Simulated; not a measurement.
# Cs2PdC2, HSE06: a self-consistent calculation at fixed positions

Program: an electronic-structure code (development build), plane waves with its own PAW datasets. The cell is strained, with displaced atoms. It was generated, and needn't be a real material.

## Input

Lengths are in Å, energies in eV and positions fractional. Keys for the starting density, mixing and convergence are left out.

```yaml
crystal:
  lattice:
    - [3.092051, 5.103949, 0.250746]
    - [-2.880089, 4.981572, 0.021673]
    - [0.215793, 0.148164, 5.161284]
  atoms:
    - { symbol: Cs, position: [0.343008, 0.3392, 0.265457] }
    - { symbol: Cs, position: [0.671831, 0.664121, 0.735055] }
    - { symbol: Pd, position: [0.026504, 0.995637, 0.996939] }
    - { symbol: C, position: [0.006551, 0.021552, 0.384525] }
    - { symbol: C, position: [0.003351, 0.999768, 0.612026] }
kpoints:
  mp_grid: { grid: [2, 2, 2], shift: [0, 0, 0] }
magnetization:
  spin_polarized: false
scf:
  occupations: { method: fermi_dirac, width: 0.0282 }
hamiltonian:
  pseudopotentials: { kind: paw }
  xc: hse06
basis:
  ecutwfc: 420
```

## Result

The hybrid ran on the mesh above. Its free energy and density were then corrected to a 4×4×4 mesh, by adding the change that a PBE run showed between the two meshes.

- Free energy: -18828.2624 eV per cell, -3765.6525 eV per atom (its zero depends on the PAW datasets)
- Valence electrons: 44
- k-points at the start of the run: 8
- Spin: not polarised

Electrons near each atom are the smooth valence density's integral over a sphere (radii in Å: Cs 1.40, Pd 1.40, C 1.06). The spheres may overlap, only waves up to 11 Å⁻¹ are summed, and the values aren't ionic charges.

| Atom | Electrons |
|---|---|
| Cs 1 | 6.69 |
| Cs 2 | 6.69 |
| Pd 3 | 17.61 |
| C 4 | 4.49 |
| C 5 | 4.49 |

Long-wave Fourier components of the smooth valence density, as its integral over the cell times exp(-iG·r), in electrons:

| h k l | d, Å | Re | Im |
|---|---|---|---|
| 1 0 0 | 5.213 | 16.3 | -2.52 |
| 0 0 1 | 5.144 | 9.21 | 0.25 |
| 0 1 0 | 5.041 | 16.3 | 0.03 |
| 1 1 0 | 5.034 | 16.8 | -2.51 |
| 1 0 1 | 3.851 | 1.89 | -1.59 |
| 1 1 1 | 3.698 | 16.7 | -1.68 |
| 0 1 -1 | 3.674 | 17.0 | 0.36 |
| 0 1 1 | 3.531 | 2.27 | 0.94 |
| 1 1 -1 | 3.506 | 2.42 | -1.27 |
| 1 0 -1 | 3.497 | 15.8 | -2.57 |
| 1 -1 0 | 2.977 | 21.8 | -2.28 |
| 2 1 0 | 2.972 | 21.3 | -4.67 |
| 1 2 0 | 2.877 | 20.9 | -2.34 |
| 2 1 1 | 2.676 | 6.11 | -2.51 |

This state isn't known to be the ground state.
